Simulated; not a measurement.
# Zr4Au12, r2SCAN: a self-consistent calculation at fixed positions

Program: an electronic-structure code (development build), plane waves with its own PAW datasets. The cell is a known structure type with other elements put in, at an estimated volume. It was generated, and needn't be a real material.

## Input

Lengths are in Å, energies in eV and positions fractional. Keys for the starting density, mixing and convergence are left out.

```yaml
crystal:
  lattice:
    - [2.930947, 5.076549, 0.0]
    - [-2.930947, 5.076549, 0.0]
    - [0.0, 0.0, 9.795227]
  atoms:
    - { symbol: Zr, position: [0.3333, 0.3334, 0.25] }
    - { symbol: Zr, position: [0.6666, 0.6667, 0.75] }
    - { symbol: Zr, position: [0.0, 0.0, 0.0] }
    - { symbol: Zr, position: [0.0, 0.0, 0.5] }
    - { symbol: Au, position: [0.5, 0.5, 0.0] }
    - { symbol: Au, position: [0.5, 0.0, 0.5] }
    - { symbol: Au, position: [0.0, 0.5, 0.0] }
    - { symbol: Au, position: [0.5, 0.5, 0.5] }
    - { symbol: Au, position: [0.5, 0.0, 0.0] }
    - { symbol: Au, position: [0.0, 0.5, 0.5] }
    - { symbol: Au, position: [0.833, 0.833, 0.25] }
    - { symbol: Au, position: [0.167, 0.666, 0.75] }
    - { symbol: Au, position: [0.334, 0.833, 0.25] }
    - { symbol: Au, position: [0.167, 0.167, 0.75] }
    - { symbol: Au, position: [0.833, 0.334, 0.25] }
    - { symbol: Au, position: [0.666, 0.167, 0.75] }
kpoints:
  mp_grid: { grid: [4, 4, 2], shift: [0.0, 0.0, 0.5] }
magnetization:
  spin_polarized: false
scf:
  occupations: { method: fermi_dirac }
  lower_state_search: "off"
hamiltonian:
  pseudopotentials: { kind: paw }
  xc: r2scan
basis:
  ecutwfc: 500
```

## Result

- Free energy: -174747.3980 eV per cell, -10921.7124 eV per atom (its zero depends on the PAW datasets)
- Energy extrapolated to zero smearing: -174747.1355 eV per cell
- Valence electrons: 276
- k-points at the start of the run: 7
- Spin: not polarised

Electrons near each atom are the smooth valence density's integral over a sphere (radii in Å: Zr 1.40, Au 1.40). The spheres may overlap, only waves up to 11 Å⁻¹ are summed, and the values aren't ionic charges.

| Atom | Electrons |
|---|---|
| Zr 1 | 9.87 |
| Zr 2 | 9.87 |
| Zr 3 | 9.87 |
| Zr 4 | 9.87 |
| Au 5 | 17.98 |
| Au 6 | 17.98 |
| Au 7 | 17.98 |
| Au 8 | 17.98 |
| Au 9 | 17.98 |
| Au 10 | 17.98 |
| Au 11 | 17.97 |
| Au 12 | 17.97 |
| Au 13 | 17.97 |
| Au 14 | 17.97 |
| Au 15 | 17.97 |
| Au 16 | 17.97 |

Long-wave Fourier components of the smooth valence density, as the integral over the cell of the density times exp(-iG·r), in electrons:

| h k l | d, Å | Re | Im |
|---|---|---|---|
| 0 1 0 | 5.077 | -7.09 | 0.00 |
| 1 0 0 | 5.077 | -7.09 | 0.00 |
| 1 1 0 | 5.077 | -7.08 | 0.00 |
| 0 0 2 | 4.898 | 0.05 | 0.00 |
| 0 1 1 | 4.507 | 11.9 | 0.00 |
| 0 1 -1 | 4.507 | -11.9 | 0.00 |
| 1 0 1 | 4.507 | 11.9 | 0.00 |
| 1 0 -1 | 4.507 | -11.9 | 0.00 |
| 1 1 1 | 4.507 | -11.9 | 0.00 |
| 1 1 -1 | 4.507 | 11.9 | 0.00 |
| 0 1 2 | 3.525 | -19.1 | 0.00 |
| 0 1 -2 | 3.525 | -19.1 | 0.00 |
| 1 0 2 | 3.525 | -19.1 | 0.00 |
| 1 0 -2 | 3.525 | -19.1 | 0.00 |

This state isn't known to be the ground state.
